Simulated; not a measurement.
# YAu3, PBE with spin-orbit coupling: a self-consistent calculation at fixed positions

Program: an electronic-structure code (development build), plane waves with its own PAW datasets. The cell is a known structure type with other elements put in, at an estimated volume, with no exact symmetry. It was generated, and needn't be a real material.

## Input

Lengths are in Å, energies in eV and positions fractional. Keys for the starting density, mixing and convergence are left out.

```yaml
crystal:
  lattice:
    - [4.39472705, 0.00115283, -0.03000621]
    - [0.00115283, 4.39643802, 0.01174268]
    - [-0.03000621, 0.01174268, 4.36385844]
  atoms:
    - { symbol: "Y", position: [0.944723, 0.990626, 0.990544] }
    - { symbol: Au, position: [0.007611, 0.508343, 0.467514] }
    - { symbol: Au, position: [0.524417, 0.025642, 0.460113] }
    - { symbol: Au, position: [0.463591, 0.491423, 0.002272] }
kpoints:
  mp_grid: { grid: [4, 4, 4], shift: [0.5, 0.5, 0.0] }
magnetization:
  noncollinear: true
  spin_orbit: true
scf:
  occupations: { method: fermi_dirac }
hamiltonian:
  pseudopotentials: { kind: paw_fr }
  xc: pbe
basis:
  ecutwfc: 420
```

## Result

- Free energy: -43411.7856 eV per cell, -10852.9464 eV per atom (its zero depends on the PAW datasets)
- Energy extrapolated to zero smearing: -43411.7417 eV per cell
- Valence electrons: 68
- k-points at the start of the run: 32
- Spin: spinor wavefunctions, with every site's spin moment under 0.01 μB

Electrons near each atom are the smooth valence density's integral over a sphere (radii in Å: Y 1.40, Au 1.40). The spheres may overlap, only waves up to 11 Å⁻¹ are summed, and the values aren't ionic charges.

| Atom | Electrons |
|---|---|
| Y 1 | 8.84 |
| Au 2 | 17.79 |
| Au 3 | 17.82 |
| Au 4 | 17.80 |

Long-wave Fourier components of the smooth valence density, as its integral over the cell times exp(-iG·r), in electrons:

| h k l | d, Å | Re | Im |
|---|---|---|---|
| 0 1 0 | 4.396 | -7.85 | -1.97 |
| 1 0 0 | 4.394 | -7.57 | 0.73 |
| 0 0 1 | 4.364 | -6.89 | -6.53 |
| 1 0 -1 | 3.118 | -7.14 | -3.11 |
| 1 1 0 | 3.109 | -6.92 | 10.5 |
| 1 -1 0 | 3.107 | -7.07 | 3.53 |
| 0 1 1 | 3.105 | -6.75 | 0.85 |
| 0 1 -1 | 3.089 | -5.98 | 0.94 |
| 1 0 1 | 3.075 | -6.67 | -1.19 |
| 1 -1 -1 | 2.547 | 33.1 | -1.55 |
| 1 1 -1 | 2.539 | 31.0 | -3.92 |
| 1 1 1 | 2.525 | 32.6 | 4.87 |
| 1 -1 1 | 2.515 | 32.4 | 7.47 |
| 0 2 0 | 2.198 | 27.3 | -2.16 |

This state isn't known to be the ground state.
